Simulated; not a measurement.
# Ni2Na2F6, BLYP: a self-consistent calculation at fixed positions

Program: an electronic-structure code (development build), plane waves with its own PAW datasets. The cell is strained, with displaced atoms. It was generated, and needn't be a real material.

## Input

Lengths are in Å, energies in eV and positions fractional. Keys for the starting density, mixing and convergence are left out.

```yaml
crystal:
  lattice:
    - [3.052318, -0.045743, 0.078915]
    - [1.602061, -5.143024, 0.009742]
    - [-0.192606, -0.043709, -7.367664]
  atoms:
    - { symbol: Ni, position: [0.992856, 0.986494, 0.982179] }
    - { symbol: Ni, position: [0.049498, 0.019267, 0.522591] }
    - { symbol: Na, position: [0.208054, 0.485995, 0.735429] }
    - { symbol: Na, position: [0.820111, 0.473137, 0.254722] }
    - { symbol: F, position: [0.885077, 0.152201, 0.7408] }
    - { symbol: F, position: [0.090617, 0.849884, 0.243758] }
    - { symbol: F, position: [0.621476, 0.736684, 0.939858] }
    - { symbol: F, position: [0.354117, 0.297807, 0.440714] }
    - { symbol: F, position: [0.338128, 0.294089, 0.040468] }
    - { symbol: F, position: [0.58689, 0.787119, 0.559887] }
kpoints:
  mp_grid: { grid: [6, 4, 3], shift: [0.0, 0.5, 0.5] }
magnetization:
  spin_polarized: false
scf:
  occupations: { method: fermi_dirac, width: 0.0114 }
  lower_state_search: "off"
hamiltonian:
  pseudopotentials: { kind: paw }
  xc: blyp
basis:
  ecutwfc: 420
```

## Result

- Free energy: -19542.8183 eV per cell, -1954.2818 eV per atom (its zero depends on the PAW datasets)
- Energy extrapolated to zero smearing: -19542.8141 eV per cell
- Valence electrons: 96
- k-points at the start of the run: 36
- Spin: not polarised

Electrons near each atom are the smooth valence density's integral over a sphere (radii in Å: Ni 1.38, Na 1.40, F 0.96). The spheres may overlap, only waves up to 11 Å⁻¹ are summed, and the values aren't ionic charges.

| Atom | Electrons |
|---|---|
| Ni 1 | 17.46 |
| Ni 2 | 18.19 |
| Na 3 | 8.37 |
| Na 4 | 8.46 |
| F 5 | 6.78 |
| F 6 | 6.67 |
| F 7 | 6.69 |
| F 8 | 6.71 |
| F 9 | 6.67 |
| F 10 | 6.76 |

Long-wave Fourier components of the smooth valence density, as the integral over the cell of the density times exp(-iG·r), in electrons:

| h k l | d, Å | Re | Im |
|---|---|---|---|
| 0 0 1 | 7.360 | -0.78 | 4.94 |
| 0 1 0 | 5.118 | 21.0 | -2.30 |
| 0 1 1 | 4.228 | 0.61 | 8.70 |
| 0 1 -1 | 4.177 | -2.26 | -1.59 |
| 0 0 2 | 3.680 | 20.5 | -1.71 |
| 0 1 2 | 3.006 | 30.6 | -1.53 |
| 0 1 -2 | 2.970 | 30.6 | 2.73 |
| 1 1 0 | 2.946 | 17.5 | -2.91 |
| 1 0 0 | 2.897 | 24.3 | -5.61 |
| 1 1 -1 | 2.780 | 4.15 | 3.99 |
| 1 0 -1 | 2.746 | 0.01 | 4.53 |
| 1 1 1 | 2.692 | -2.07 | 8.39 |
| 1 0 1 | 2.648 | 2.60 | 5.34 |
| 0 2 0 | 2.559 | 15.4 | 9.20 |

This state isn't known to be the ground state. Spin polarisation was switched off, and a magnetic state may lie much lower.
